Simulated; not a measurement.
# Mn2S4K4, PBE: a self-consistent calculation at fixed positions

Program: an electronic-structure code (development build), plane waves with its own PAW datasets. The cell is strained, with displaced atoms. It was generated, and needn't be a real material.

## Input

Lengths are in Å, energies in eV and positions fractional. Keys for the starting density, mixing and convergence are left out.

```yaml
crystal:
  lattice:
    - [0.004927, 0.021594, 6.264634]
    - [7.029944, -0.074299, 0.005528]
    - [3.444791, 6.497864, -3.107473]
  atoms:
    - { symbol: Mn, position: [0.243033, 0.992885, 0.020808] }
    - { symbol: Mn, position: [0.789521, 0.005141, 0.989336] }
    - { symbol: S, position: [0.907671, 0.29923, 0.782544] }
    - { symbol: S, position: [0.070007, 0.721609, 0.177482] }
    - { symbol: S, position: [0.633569, 0.042061, 0.210723] }
    - { symbol: S, position: [0.425982, 0.895748, 0.823086] }
    - { symbol: K, position: [0.152004, 0.203242, 0.250475] }
    - { symbol: K, position: [0.857289, 0.810014, 0.691464] }
    - { symbol: K, position: [0.329745, 0.505394, 0.700576] }
    - { symbol: K, position: [0.625356, 0.517421, 0.307348] }
kpoints:
  mp_grid: { grid: [3, 3, 3], shift: [0.5, 0.5, 0.5] }
magnetization:
  spin_polarized: false
scf:
  occupations: { method: fermi_dirac }
  lower_state_search: "off"
hamiltonian:
  pseudopotentials: { kind: paw }
  xc: pbe
basis:
  ecutwfc: 420
```

## Result

- Free energy: -17562.8566 eV per cell, -1756.2857 eV per atom (its zero depends on the PAW datasets)
- Energy extrapolated to zero smearing: -17562.6203 eV per cell
- Valence electrons: 90
- k-points at the start of the run: 14
- Spin: not polarised

Electrons near each atom are the smooth valence density's integral over a sphere (radii in Å: Mn 1.40, S 1.32, K 1.40). The spheres may overlap, only waves up to 11 Å⁻¹ are summed, and the values aren't ionic charges.

| Atom | Electrons |
|---|---|
| Mn 1 | 14.35 |
| Mn 2 | 14.57 |
| S 3 | 5.31 |
| S 4 | 5.41 |
| S 5 | 5.28 |
| S 6 | 5.23 |
| K 7 | 7.85 |
| K 8 | 7.83 |
| K 9 | 7.82 |
| K 10 | 7.83 |

Long-wave Fourier components of the smooth valence density, as its integral over the cell times exp(-iG·r), in electrons:

| h k l | d, Å | Re | Im |
|---|---|---|---|
| 0 0 1 | 6.545 | 26.5 | -1.17 |
| 0 1 0 | 6.247 | 23.8 | 3.00 |
| 0 1 1 | 6.139 | 25.2 | -2.89 |
| 1 0 0 | 5.666 | 4.87 | 0.19 |
| 1 0 -1 | 5.636 | 7.04 | -3.65 |
| 1 1 0 | 4.681 | 3.21 | 0.47 |
| 1 -1 -1 | 4.673 | 5.52 | 3.67 |
| 1 -1 0 | 3.838 | 9.65 | 3.52 |
| 1 1 -1 | 3.823 | 11.0 | -2.64 |
| 1 1 1 | 3.791 | -5.71 | -1.35 |
| 1 -1 -2 | 3.769 | -1.26 | -1.74 |
| 0 1 -1 | 3.742 | 34.4 | 1.43 |
| 0 1 2 | 3.673 | 30.3 | -1.19 |
| 1 0 1 | 3.592 | 2.57 | -1.29 |

This state isn't known to be the ground state.
